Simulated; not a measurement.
# Y2O2Br2, a composed functional: a self-consistent calculation at fixed positions

Program: an electronic-structure code (development build), plane waves with its own PAW datasets. The cell is a known structure type with other elements put in, then strained and with its atoms displaced. It was generated, and needn't be a real material.

## Input

Lengths are in Å, energies in eV and positions fractional. Keys for the starting density, mixing and convergence are left out.

```yaml
crystal:
  lattice:
    - [3.869902, 0.063962, -0.111145]
    - [0.063962, 3.898029, 0.047954]
    - [-0.187862, 0.081053, 6.542435]
  atoms:
    - { symbol: "Y", position: [0.008413, 0.488493, 0.188917] }
    - { symbol: "Y", position: [0.51364, 0.997428, 0.796315] }
    - { symbol: O, position: [0.995651, 0.003013, 0.012313] }
    - { symbol: O, position: [0.501704, 0.480285, 0.983556] }
    - { symbol: Br, position: [0.991475, 0.505041, 0.639266] }
    - { symbol: Br, position: [0.492897, 0.001075, 0.362709] }
kpoints:
  mp_grid: { grid: [5, 5, 3], shift: [0.5, 0.5, 0.5] }
magnetization:
  spin_polarized: false
scf:
  occupations: { method: cold, width: 0.2478 }
  lower_state_search: "off"
hamiltonian:
  pseudopotentials: { kind: paw }
  xc: { exchange: pbe, correlation: pbe }
basis:
  ecutwfc: 420
```

## Result

- Free energy: -14409.1615 eV per cell, -2401.5269 eV per atom (its zero depends on the PAW datasets)
- Energy extrapolated to zero smearing: -14409.1615 eV per cell
- Valence electrons: 48
- k-points at the start of the run: 38
- Spin: not polarised

Electrons near each atom are the smooth valence density's integral over a sphere (radii in Å: Y 1.40, O 0.95, Br 1.40). The spheres may overlap, only waves up to 11 Å⁻¹ are summed, and the values aren't ionic charges.

| Atom | Electrons |
|---|---|
| Y 1 | 8.98 |
| Y 2 | 8.97 |
| O 3 | 5.71 |
| O 4 | 5.70 |
| Br 5 | 6.29 |
| Br 6 | 6.29 |

Long-wave Fourier components of the smooth valence density, as its integral over the cell times exp(-iG·r), in electrons:

| h k l | d, Å | Re | Im |
|---|---|---|---|
| 0 0 1 | 6.533 | 10.0 | 0.47 |
| 0 1 0 | 3.896 | 0.06 | -1.02 |
| 1 0 0 | 3.864 | 0.00 | 0.45 |
| 1 0 -1 | 3.413 | 1.64 | 7.02 |
| 0 1 1 | 3.385 | -1.06 | 4.10 |
| 0 1 -1 | 3.308 | 0.04 | -5.79 |
| 0 0 2 | 3.266 | -0.48 | -0.58 |
| 1 0 1 | 3.244 | -0.46 | -6.42 |
| 1 1 0 | 2.791 | -6.03 | 0.62 |
| 1 -1 0 | 2.698 | -5.42 | 0.36 |
| 1 1 -1 | 2.588 | 8.46 | 0.68 |
| 1 0 -2 | 2.569 | 0.61 | 10.9 |
| 1 -1 -1 | 2.547 | 7.64 | 0.21 |
| 1 1 1 | 2.545 | 7.43 | 0.59 |

This state isn't known to be the ground state.
